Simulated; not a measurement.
# La2Si2Ge6, a composed functional: a self-consistent calculation at fixed positions

Program: an electronic-structure code (development build), plane waves with its own PAW datasets. The cell is a known structure type with other elements put in, at an estimated volume. It was generated, and needn't be a real material.

## Input

Lengths are in Å, energies in eV and positions fractional. Keys for the starting density, mixing and convergence are left out.

```yaml
crystal:
  lattice:
    - [3.109951, 5.386588, 0.0]
    - [-3.109951, 5.386588, 0.0]
    - [0.0, 0.0, 5.784135]
  atoms:
    - { symbol: La, position: [0.3333, 0.3334, 0.75] }
    - { symbol: La, position: [0.6666, 0.6667, 0.25] }
    - { symbol: Si, position: [0.0, 0.0, 0.0] }
    - { symbol: Si, position: [0.0, 0.0, 0.5] }
    - { symbol: Ge, position: [0.19335, 0.19335, 0.25] }
    - { symbol: Ge, position: [0.80665, 0.3867, 0.75] }
    - { symbol: Ge, position: [0.6133, 0.19335, 0.25] }
    - { symbol: Ge, position: [0.80665, 0.80665, 0.75] }
    - { symbol: Ge, position: [0.19335, 0.6133, 0.25] }
    - { symbol: Ge, position: [0.3867, 0.80665, 0.75] }
kpoints:
  mp_grid: { grid: [4, 4, 3], shift: [0.0, 0.0, 0.0] }
magnetization:
  spin_polarized: false
scf:
  occupations: { method: gaussian, width: 0.021 }
  lower_state_search: "off"
hamiltonian:
  pseudopotentials: { kind: paw }
  xc: { exchange: r2scan, correlation: pbesol }
basis:
  ecutwfc: 500
```

## Result

- Free energy: -39681.7290 eV per cell, -3968.1729 eV per atom (its zero depends on the PAW datasets)
- Energy extrapolated to zero smearing: -39681.7279 eV per cell
- Valence electrons: 114
- k-points at the start of the run: 14
- Spin: not polarised

Electrons near each atom are the smooth valence density's integral over a sphere (radii in Å: La 1.40, Si 1.40, Ge 1.40). The spheres may overlap, only waves up to 11 Å⁻¹ are summed, and the values aren't ionic charges.

| Atom | Electrons |
|---|---|
| La 1 | 8.33 |
| La 2 | 8.33 |
| Si 3 | 3.51 |
| Si 4 | 3.51 |
| Ge 5 | 13.16 |
| Ge 6 | 13.16 |
| Ge 7 | 13.16 |
| Ge 8 | 13.16 |
| Ge 9 | 13.16 |
| Ge 10 | 13.16 |

Long-wave Fourier components of the smooth valence density, as its integral over the cell times exp(-iG·r), in electrons:

| h k l | d, Å | Re | Im |
|---|---|---|---|
| 0 1 0 | 5.387 | -3.77 | 0.00 |
| 1 0 0 | 5.387 | -3.77 | 0.00 |
| 1 1 0 | 5.387 | -3.76 | 0.00 |
| 0 1 1 | 3.942 | -17.0 | 0.00 |
| 0 1 -1 | 3.942 | 17.0 | 0.00 |
| 1 0 1 | 3.942 | -17.0 | 0.00 |
| 1 0 -1 | 3.942 | 17.0 | 0.00 |
| 1 1 1 | 3.942 | 17.0 | 0.00 |
| 1 1 -1 | 3.942 | -17.0 | 0.00 |
| 1 -1 0 | 3.110 | -4.31 | 0.01 |
| 1 2 0 | 3.110 | -4.31 | 0.00 |
| 2 1 0 | 3.110 | -4.31 | 0.00 |
| 0 0 2 | 2.892 | -62.4 | 0.00 |
| 0 2 0 | 2.693 | -26.4 | 0.00 |

This state isn't known to be the ground state.
